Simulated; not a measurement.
# NiO2H2, B3LYP: a self-consistent calculation at fixed positions

Program: an electronic-structure code (development build), plane waves with its own PAW datasets. The cell is a known structure type with other elements put in, at an estimated volume. It was generated, and needn't be a real material.

## Input

Lengths are in Å, energies in eV and positions fractional. Keys for the starting density, mixing and convergence are left out.

```yaml
crystal:
  lattice:
    - [1.52999982, 2.65003509, 0.0]
    - [-1.52999982, 2.65003509, 0.0]
    - [0.0, 0.0, 4.64161534]
  atoms:
    - { symbol: Ni, position: [0.0, 0.0, 0.0], spin: 2.0 }
    - { symbol: O, position: [0.3333, 0.3334, 0.2216] }
    - { symbol: O, position: [0.6667, 0.6666, 0.7784] }
    - { symbol: H, position: [0.3333, 0.3334, 0.4303] }
    - { symbol: H, position: [0.6667, 0.6666, 0.5697] }
kpoints:
  mp_grid: { grid: [4, 4, 2], shift: [0, 0, 0] }
magnetization:
  spin_polarized: true
scf:
  occupations: { method: fermi_dirac }
hamiltonian:
  pseudopotentials: { kind: paw }
  xc: b3lyp
basis:
  ecutwfc: 420
```

## Result

The hybrid ran on the mesh above. Its free energy and density were then corrected to a 7×7×4 mesh, by adding the change that a BLYP run showed between the two meshes.

- Free energy: -7017.2690 eV per cell, -1403.4538 eV per atom (its zero depends on the PAW datasets)
- Valence electrons: 32
- k-points at the start of the run: 14
- Spin: collinear
- Total spin moment of the cell: about 2.0 μB

Electrons near each atom are the smooth valence density's integral over a sphere (radii in Å: Ni 1.38, O 0.95, H 0.66). The spheres may overlap, only waves up to 11 Å⁻¹ are summed, and the values aren't ionic charges. The spin moments are the program's own, from other spheres that don't overlap.

| Atom | Electrons | Spin moment, μB |
|---|---|---|
| Ni 1 | 17.76 | 1.70 |
| O 2 | 5.93 | 0.06 |
| O 3 | 5.93 | 0.06 |
| H 4 | 1.06 | 0.00 |
| H 5 | 1.06 | 0.00 |

Long-wave Fourier components of the smooth valence density, as its integral over the cell times exp(-iG·r), in electrons:

| h k l | d, Å | Re | Im |
|---|---|---|---|
| 0 0 1 | 4.642 | 16.3 | 0.00 |
| 0 1 0 | 2.650 | 8.09 | 0.00 |
| 1 0 0 | 2.650 | 8.10 | 0.00 |
| 1 1 0 | 2.650 | 8.10 | 0.00 |
| 0 0 2 | 2.321 | 5.16 | 0.00 |
| 0 1 1 | 2.301 | 4.88 | 0.00 |
| 0 1 -1 | 2.301 | 17.9 | 0.00 |
| 1 0 1 | 2.301 | 4.88 | 0.00 |
| 1 0 -1 | 2.301 | 17.9 | 0.00 |
| 1 1 1 | 2.301 | 17.9 | 0.00 |
| 1 1 -1 | 2.301 | 4.88 | 0.00 |
| 0 1 2 | 1.746 | 10.4 | 0.00 |
| 0 1 -2 | 1.746 | 12.6 | 0.00 |
| 1 0 2 | 1.746 | 10.4 | 0.00 |

This state isn't known to be the ground state.
